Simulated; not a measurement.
# H2Al2Sr, PBE: a self-consistent calculation at fixed positions

Program: an electronic-structure code (development build), plane waves with its own PAW datasets. The cell is a slab in vacuum. It was generated, and needn't be a real material.

## Input

Lengths are in Å, energies in eV and positions fractional. Keys for the starting density, mixing and convergence are left out.

```yaml
crystal:
  lattice:
    - [4.577849, 0.0, 0.0]
    - [0.330625, 4.669008, 0.0]
    - [0.0, 0.0, 14.014393]
  atoms:
    - { symbol: H, position: [0.435035, 0.095461, 0.051019] }
    - { symbol: H, position: [0.890395, 0.875337, 0.133666] }
    - { symbol: Al, position: [0.405739, 0.485076, 0.050425] }
    - { symbol: Al, position: [0.875247, 0.522981, 0.140201] }
    - { symbol: Sr, position: [0.364437, 0.969889, 0.231191] }
kpoints:
  mp_grid: { grid: [4, 4, 1], shift: [0.5, 0.5, 0.0] }
magnetization:
  spin_polarized: false
scf:
  occupations: { method: gaussian, width: 0.2438 }
  lower_state_search: "off"
hamiltonian:
  pseudopotentials: { kind: paw }
  xc: pbe
basis:
  ecutwfc: 420
```

## Result

- Free energy: -4649.3618 eV per cell, -929.8724 eV per atom (its zero depends on the PAW datasets)
- Energy extrapolated to zero smearing: -4649.3565 eV per cell
- Valence electrons: 18
- k-points at the start of the run: 8
- Spin: not polarised

Electrons near each atom are the smooth valence density's integral over a sphere (radii in Å: H 0.66, Al 1.40, Sr 1.40). The spheres may overlap, only waves up to 11 Å⁻¹ are summed, and the values aren't ionic charges.

| Atom | Electrons |
|---|---|
| H 1 | 0.62 |
| H 2 | 0.66 |
| Al 3 | 1.92 |
| Al 4 | 2.12 |
| Sr 5 | 7.97 |

Long-wave Fourier components of the smooth valence density, as its integral over the cell times exp(-iG·r), in electrons:

| h k l | d, Å | Re | Im |
|---|---|---|---|
| 0 0 1 | 14.014 | 7.31 | -13.5 |
| 0 0 2 | 7.007 | -6.03 | -7.26 |
| 0 0 3 | 4.671 | -3.27 | 3.12 |
| 0 1 0 | 4.669 | 4.91 | 1.45 |
| 1 0 0 | 4.566 | -4.54 | -4.44 |
| 0 1 1 | 4.430 | 1.46 | -5.23 |
| 0 1 -1 | 4.430 | -1.79 | 5.44 |
| 1 0 1 | 4.342 | -5.19 | 2.94 |
| 1 0 -1 | 4.342 | 2.75 | -4.16 |
| 0 1 2 | 3.885 | -4.92 | -2.30 |
| 0 1 -2 | 3.885 | -6.31 | -0.98 |
| 1 0 2 | 3.826 | 1.87 | 4.02 |
| 1 0 -2 | 3.826 | 2.70 | 2.77 |
| 0 0 4 | 3.504 | 3.75 | 1.38 |

This state isn't known to be the ground state.
